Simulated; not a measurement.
# F6MnRb2Na, r2SCAN +U: a self-consistent calculation at fixed positions

Program: an electronic-structure code (development build), plane waves with its own PAW datasets. The cell matches entry 1532271 of the Crystallography Open Database, at 1.046 times its volume per atom.

## Input

Lengths are in Å, energies in eV and positions fractional. Keys for the starting density, mixing and convergence are left out.

```yaml
crystal:
  lattice:
    - [-3.00251125, 3.00251125, 4.39589982]
    - [3.00251125, -3.00251125, 4.39589982]
    - [3.00251125, 3.00251125, -4.39589982]
  atoms:
    - { symbol: F, position: [0.231, 0.231, 0.0] }
    - { symbol: F, position: [0.769, 0.769, 0.0] }
    - { symbol: Mn, position: [0.0, 0.0, 0.0] }
    - { symbol: Rb, position: [0.75, 0.25, 0.5] }
    - { symbol: Rb, position: [0.25, 0.75, 0.5] }
    - { symbol: F, position: [0.221, 0.221, 0.442] }
    - { symbol: F, position: [0.221, 0.779, 0.0] }
    - { symbol: F, position: [0.779, 0.779, 0.558] }
    - { symbol: F, position: [0.779, 0.221, 0.0] }
    - { symbol: Na, position: [0.5, 0.5, 0.0] }
kpoints:
  mp_grid: { grid: [4, 4, 4], shift: [0.0, 0.0, 0.0] }
magnetization:
  spin_polarized: true
scf:
  occupations: { method: fermi_dirac }
hamiltonian:
  pseudopotentials: { kind: paw }
  xc: r2scan
  hubbard:
    projectors: all-electron-ortho-atomic
    sites: [{ species: Mn, l: d, u_eff: 2.98 }]
basis:
  ecutwfc: 500
```

## Result

- Free energy: -16818.9296 eV per cell, -1681.8930 eV per atom (its zero depends on the PAW datasets)
- Energy extrapolated to zero smearing: -16818.9295 eV per cell
- Valence electrons: 84
- k-points at the start of the run: 36 (the crystal's symmetry wasn't imposed)
- Spin: collinear
- Total spin moment of the cell: about 4.0 μB

Electrons near each atom are the smooth valence density's integral over a sphere (radii in Å: F 0.96, Mn 1.40, Rb 1.40, Na 1.40). The spheres may overlap, only waves up to 11 Å⁻¹ are summed, and the values aren't ionic charges. The spin moments are the program's own, from other spheres that don't overlap.

| Atom | Electrons | Spin moment, μB |
|---|---|---|
| F 1 | 6.75 | 0.06 |
| F 2 | 6.75 | 0.06 |
| Mn 3 | 15.20 | 3.33 |
| Rb 4 | 7.46 | 0.00 |
| Rb 5 | 7.46 | 0.00 |
| F 6 | 6.76 | 0.00 |
| F 7 | 6.76 | 0.00 |
| F 8 | 6.76 | 0.00 |
| F 9 | 6.76 | 0.00 |
| Na 10 | 8.30 | 0.00 |

Eigenvalues of the Hubbard occupation matrices (spin up; spin down):

- Mn 3 3d: 0.34 0.99 0.99 1.00 1.00; 0.06 0.06 0.07 0.14 0.20

Long-wave Fourier components of the smooth valence density, as the integral over the cell of the density times exp(-iG·r), in electrons:

| h k l | d, Å | Re | Im |
|---|---|---|---|
| 0 1 0 | 4.959 | 11.0 | 0.00 |
| 0 1 -1 | 4.959 | 11.0 | 0.00 |
| 1 0 0 | 4.959 | 11.0 | 0.00 |
| 1 0 -1 | 4.959 | 11.0 | 0.00 |
| 1 1 -1 | 4.396 | 20.5 | 0.00 |
| 0 0 1 | 4.246 | 21.2 | 0.00 |
| 1 -1 0 | 4.246 | 21.2 | 0.00 |
| 0 2 -1 | 3.054 | 15.3 | 0.00 |
| 1 1 0 | 3.054 | 15.3 | 0.00 |
| 1 1 -2 | 3.054 | 15.3 | 0.00 |
| 2 0 -1 | 3.054 | 15.3 | 0.00 |
| 1 -1 1 | 3.002 | 15.6 | 0.00 |
| 1 -1 -1 | 3.002 | 15.6 | 0.00 |
| 1 2 -2 | 2.634 | 3.13 | 0.00 |

This state isn't known to be the ground state.
